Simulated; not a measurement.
# H3Al6, r2SCAN: a self-consistent calculation at fixed positions

Program: an electronic-structure code (development build), plane waves with its own PAW datasets. The cell is a known structure type with other elements put in, then strained and with its atoms displaced. It was generated, and needn't be a real material.

## Input

Lengths are in Å, energies in eV and positions fractional. Keys for the starting density, mixing and convergence are left out.

```yaml
crystal:
  lattice:
    - [4.527995, -0.003039, -0.016908]
    - [-2.266629, 3.864663, -0.00824]
    - [-0.023552, -0.026852, 6.176532]
  atoms:
    - { symbol: H, position: [0.487469, 0.527211, 0.202196] }
    - { symbol: H, position: [0.99143, 0.56944, 0.808579] }
    - { symbol: H, position: [0.563059, 0.995419, 0.497289] }
    - { symbol: Al, position: [0.882958, 0.204762, 0.19895] }
    - { symbol: Al, position: [0.702098, 0.891691, 0.89277] }
    - { symbol: Al, position: [0.851201, 0.626839, 0.495988] }
    - { symbol: Al, position: [0.215481, 0.898511, 0.170184] }
    - { symbol: Al, position: [0.322288, 0.213523, 0.809479] }
    - { symbol: Al, position: [0.183679, 0.35864, 0.502961] }
kpoints:
  mp_grid: { grid: [5, 5, 3], shift: [0.0, 0.5, 0.0] }
magnetization:
  spin_polarized: false
scf:
  occupations: { method: gaussian, width: 0.0848 }
  lower_state_search: "off"
hamiltonian:
  pseudopotentials: { kind: paw }
  xc: r2scan
basis:
  ecutwfc: 500
```

## Result

- Free energy: -3283.0672 eV per cell, -364.7852 eV per atom (its zero depends on the PAW datasets)
- Energy extrapolated to zero smearing: -3283.0623 eV per cell
- Valence electrons: 21
- k-points at the start of the run: 38
- Spin: not polarised

Electrons near each atom are the smooth valence density's integral over a sphere (radii in Å: H 0.66, Al 1.40). The spheres may overlap, only waves up to 11 Å⁻¹ are summed, and the values aren't ionic charges.

| Atom | Electrons |
|---|---|
| H 1 | 0.55 |
| H 2 | 0.55 |
| H 3 | 0.55 |
| Al 4 | 2.58 |
| Al 5 | 2.29 |
| Al 6 | 2.27 |
| Al 7 | 2.28 |
| Al 8 | 2.37 |
| Al 9 | 2.61 |

Long-wave Fourier components of the smooth valence density, as its integral over the cell times exp(-iG·r), in electrons:

| h k l | d, Å | Re | Im |
|---|---|---|---|
| 0 0 1 | 6.176 | -0.43 | -0.61 |
| 1 -1 0 | 3.909 | 0.45 | 0.44 |
| 1 0 0 | 3.904 | 0.77 | -0.16 |
| 0 1 0 | 3.863 | 0.17 | -0.47 |
| 1 0 -1 | 3.316 | -0.13 | -0.20 |
| 1 -1 -1 | 3.306 | -0.17 | -0.12 |
| 1 -1 1 | 3.300 | 0.88 | 0.01 |
| 0 1 -1 | 3.288 | 0.76 | 0.47 |
| 1 0 1 | 3.284 | -0.07 | 0.21 |
| 0 1 1 | 3.263 | 0.64 | 0.13 |
| 0 0 2 | 3.088 | -0.27 | 0.21 |
| 1 0 -2 | 2.435 | -0.40 | -0.35 |
| 1 -1 -2 | 2.426 | -0.82 | 0.92 |
| 0 1 -2 | 2.422 | 1.47 | -0.14 |

This state isn't known to be the ground state.
